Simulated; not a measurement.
# YPd2Si2, HSE06: a self-consistent calculation at fixed positions

Program: an electronic-structure code (development build), plane waves with its own PAW datasets. The cell is strained, with displaced atoms. It was generated, and needn't be a real material.

## Input

Lengths are in Å, energies in eV and positions fractional. Keys for the starting density, mixing and convergence are left out.

```yaml
crystal:
  lattice:
    - [0.031007, 4.062696, 0.029732]
    - [4.181116, 0.031007, 0.095218]
    - [1.992469, 2.011382, -4.940025]
  atoms:
    - { symbol: "Y", position: [0.985441, 0.987082, 0.005081] }
    - { symbol: Pd, position: [0.763127, 0.280045, 0.469279] }
    - { symbol: Pd, position: [0.216396, 0.728076, 0.491299] }
    - { symbol: Si, position: [0.347955, 0.364355, 0.238541] }
    - { symbol: Si, position: [0.629286, 0.645355, 0.746402] }
kpoints:
  mp_grid: { grid: [3, 3, 2], shift: [0, 0, 0] }
magnetization:
  spin_polarized: false
scf:
  occupations: { method: cold, width: 0.13 }
hamiltonian:
  pseudopotentials: { kind: paw }
  xc: hse06
basis:
  ecutwfc: 420
```

## Result

The hybrid ran on the mesh above. Its free energy and density were then corrected to a 5×5×4 mesh, by adding the change that a PBE run showed between the two meshes.

- Free energy: -19079.0403 eV per cell, -3815.8081 eV per atom (its zero depends on the PAW datasets)
- Valence electrons: 55
- k-points at the start of the run: 10
- Spin: not polarised

Electrons near each atom are the smooth valence density's integral over a sphere (radii in Å: Y 1.40, Pd 1.40, Si 1.40). The spheres may overlap, only waves up to 11 Å⁻¹ are summed, and the values aren't ionic charges.

| Atom | Electrons |
|---|---|
| Y 1 | 8.78 |
| Pd 2 | 17.72 |
| Pd 3 | 17.72 |
| Si 4 | 3.85 |
| Si 5 | 3.67 |

Long-wave Fourier components of the smooth valence density, as its integral over the cell times exp(-iG·r), in electrons:

| h k l | d, Å | Re | Im |
|---|---|---|---|
| 0 0 1 | 4.998 | -22.1 | -4.03 |
| 0 1 0 | 3.918 | -0.21 | 0.75 |
| 0 1 1 | 3.794 | 6.25 | 0.53 |
| 1 0 0 | 3.782 | 8.25 | 0.69 |
| 1 0 1 | 3.745 | 1.63 | -0.35 |
| 1 1 1 | 2.934 | -15.1 | -2.74 |
| 1 -1 0 | 2.891 | -15.8 | -1.79 |
| 0 1 -1 | 2.664 | 10.3 | -0.30 |
| 1 0 -1 | 2.594 | 0.77 | 0.83 |
| 1 1 0 | 2.578 | 23.3 | 1.49 |
| 1 0 2 | 2.559 | 5.01 | 0.27 |
| 0 1 2 | 2.549 | 4.36 | 0.00 |
| 1 -1 1 | 2.526 | 23.6 | 4.12 |
| 0 0 2 | 2.499 | 21.9 | 4.43 |

This state isn't known to be the ground state.
